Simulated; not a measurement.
# F6MoNa, r2SCAN: a self-consistent calculation at fixed positions

Program: an electronic-structure code (development build), plane waves with its own PAW datasets. The cell is strained, with displaced atoms. It was generated, and needn't be a real material.

## Input

Lengths are in Å, energies in eV and positions fractional. Keys for the starting density, mixing and convergence are left out.

```yaml
crystal:
  lattice:
    - [-0.079036, 4.076604, 4.120966]
    - [4.205622, -0.042727, 4.084657]
    - [4.247977, 4.082651, -0.085082]
  atoms:
    - { symbol: F, position: [0.794751, 0.198479, 0.220415] }
    - { symbol: F, position: [0.218307, 0.762637, 0.213296] }
    - { symbol: F, position: [0.195057, 0.782548, 0.809249] }
    - { symbol: F, position: [0.789674, 0.204033, 0.794486] }
    - { symbol: F, position: [0.212278, 0.204945, 0.799491] }
    - { symbol: F, position: [0.770694, 0.790054, 0.237] }
    - { symbol: Mo, position: [0.997387, 0.016778, 0.998573] }
    - { symbol: Na, position: [0.509787, 0.465749, 0.504193] }
kpoints:
  mp_grid: { grid: [4, 4, 4], shift: [0.0, 0.5, 0.0] }
magnetization:
  spin_polarized: false
scf:
  occupations: { method: fermi_dirac }
  lower_state_search: "off"
hamiltonian:
  pseudopotentials: { kind: paw }
  xc: r2scan
basis:
  ecutwfc: 500
```

## Result

- Free energy: -11317.2274 eV per cell, -1414.6534 eV per atom (its zero depends on the PAW datasets)
- Energy extrapolated to zero smearing: -11317.0978 eV per cell
- Valence electrons: 65
- k-points at the start of the run: 32
- Spin: not polarised

Electrons near each atom are the smooth valence density's integral over a sphere (radii in Å: F 0.96, Mo 1.40, Na 1.40). The spheres may overlap, only waves up to 11 Å⁻¹ are summed, and the values aren't ionic charges.

| Atom | Electrons |
|---|---|
| F 1 | 6.89 |
| F 2 | 6.83 |
| F 3 | 6.82 |
| F 4 | 6.92 |
| F 5 | 6.94 |
| F 6 | 6.79 |
| Mo 7 | 15.80 |
| Na 8 | 8.22 |

Long-wave Fourier components of the smooth valence density, as the integral over the cell of the density times exp(-iG·r), in electrons:

| h k l | d, Å | Re | Im |
|---|---|---|---|
| 0 0 1 | 4.865 | 12.0 | -0.54 |
| 1 0 0 | 4.854 | 11.9 | 0.82 |
| 0 1 0 | 4.801 | 11.9 | -1.98 |
| 1 1 1 | 4.735 | 12.6 | -1.62 |
| 0 1 1 | 4.265 | 31.1 | 0.60 |
| 1 1 0 | 4.144 | 30.4 | 1.66 |
| 1 0 1 | 4.101 | 30.6 | -1.39 |
| 1 0 -1 | 3.016 | 6.00 | -3.06 |
| 1 -1 0 | 2.969 | 5.51 | 1.04 |
| 1 1 2 | 2.943 | 5.90 | -0.97 |
| 0 1 -1 | 2.932 | 5.02 | -0.13 |
| 1 2 1 | 2.930 | 5.09 | 2.33 |
| 2 1 1 | 2.897 | 5.37 | -0.06 |
| 1 -1 -1 | 2.580 | -4.65 | 1.80 |

This state isn't known to be the ground state.
